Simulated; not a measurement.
# V2F4, PBE +U: a self-consistent calculation at fixed positions

Program: an electronic-structure code (development build), plane waves with its own PAW datasets. The cell is a known structure type with other elements put in, then strained and with its atoms displaced. It was generated, and needn't be a real material.

## Input

Lengths are in Å, energies in eV and positions fractional. Keys for the starting density, mixing and convergence are left out.

```yaml
crystal:
  lattice:
    - [4.990643, -0.061792, 0.052989]
    - [-0.061792, 4.807276, -0.117739]
    - [0.036182, -0.080395, 3.353074]
  atoms:
    - { symbol: V, position: [0.01738, 0.017321, 0.993209] }
    - { symbol: V, position: [0.505074, 0.516853, 0.49267] }
    - { symbol: F, position: [0.289786, 0.317395, 0.006683] }
    - { symbol: F, position: [0.171156, 0.806335, 0.523502] }
    - { symbol: F, position: [0.680175, 0.667925, 0.986455] }
    - { symbol: F, position: [0.797632, 0.211781, 0.546288] }
kpoints:
  mp_grid: { grid: [4, 4, 5], shift: [0.5, 0.0, 0.5] }
magnetization:
  spin_polarized: true
scf:
  occupations: { method: fermi_dirac }
hamiltonian:
  pseudopotentials: { kind: paw }
  xc: pbe
  hubbard:
    projectors: all-electron-ortho-atomic
    sites: [{ species: V, l: d, u_eff: 1.45 }]
    double_counting: amf
total_charge: -1
basis:
  ecutwfc: 420
```

## Result

- Free energy: -9052.7037 eV per cell, -1508.7839 eV per atom (its zero depends on the PAW datasets)
- Energy extrapolated to zero smearing: -9052.6573 eV per cell
- Valence electrons: 55
- k-points at the start of the run: 40
- Spin: collinear
- Total spin moment of the cell: about 6.7 μB

Electrons near each atom are the smooth valence density's integral over a sphere (radii in Å: V 1.40, F 0.96). The spheres may overlap, only waves up to 11 Å⁻¹ are summed, and the values aren't ionic charges. The spin moments are the program's own, from other spheres that don't overlap.

| Atom | Electrons | Spin moment, μB |
|---|---|---|
| V 1 | 12.36 | 2.27 |
| V 2 | 12.36 | 2.26 |
| F 3 | 6.78 | 0.05 |
| F 4 | 6.76 | 0.06 |
| F 5 | 6.78 | 0.05 |
| F 6 | 6.74 | 0.05 |

Long-wave Fourier components of the smooth valence density, as its integral over the cell times exp(-iG·r), in electrons:

| h k l | d, Å | Re | Im |
|---|---|---|---|
| 1 0 0 | 4.989 | 0.58 | -0.75 |
| 0 1 0 | 4.802 | -2.02 | -0.52 |
| 1 -1 0 | 3.503 | 21.1 | -0.15 |
| 1 1 0 | 3.418 | 21.6 | -3.89 |
| 0 0 1 | 3.350 | 0.25 | 2.73 |
| 0 1 -1 | 2.811 | 8.05 | -3.16 |
| 1 0 1 | 2.808 | 7.24 | -0.34 |
| 1 0 -1 | 2.755 | 9.76 | -3.11 |
| 0 1 1 | 2.687 | 8.20 | -0.71 |
| 2 0 0 | 2.494 | 0.43 | -4.85 |
| 1 -1 1 | 2.483 | 16.7 | -0.36 |
| 1 1 -1 | 2.417 | -16.2 | -3.86 |
| 0 2 0 | 2.401 | 0.55 | -2.67 |
| 1 1 1 | 2.369 | -15.0 | 0.07 |

This state isn't known to be the ground state.
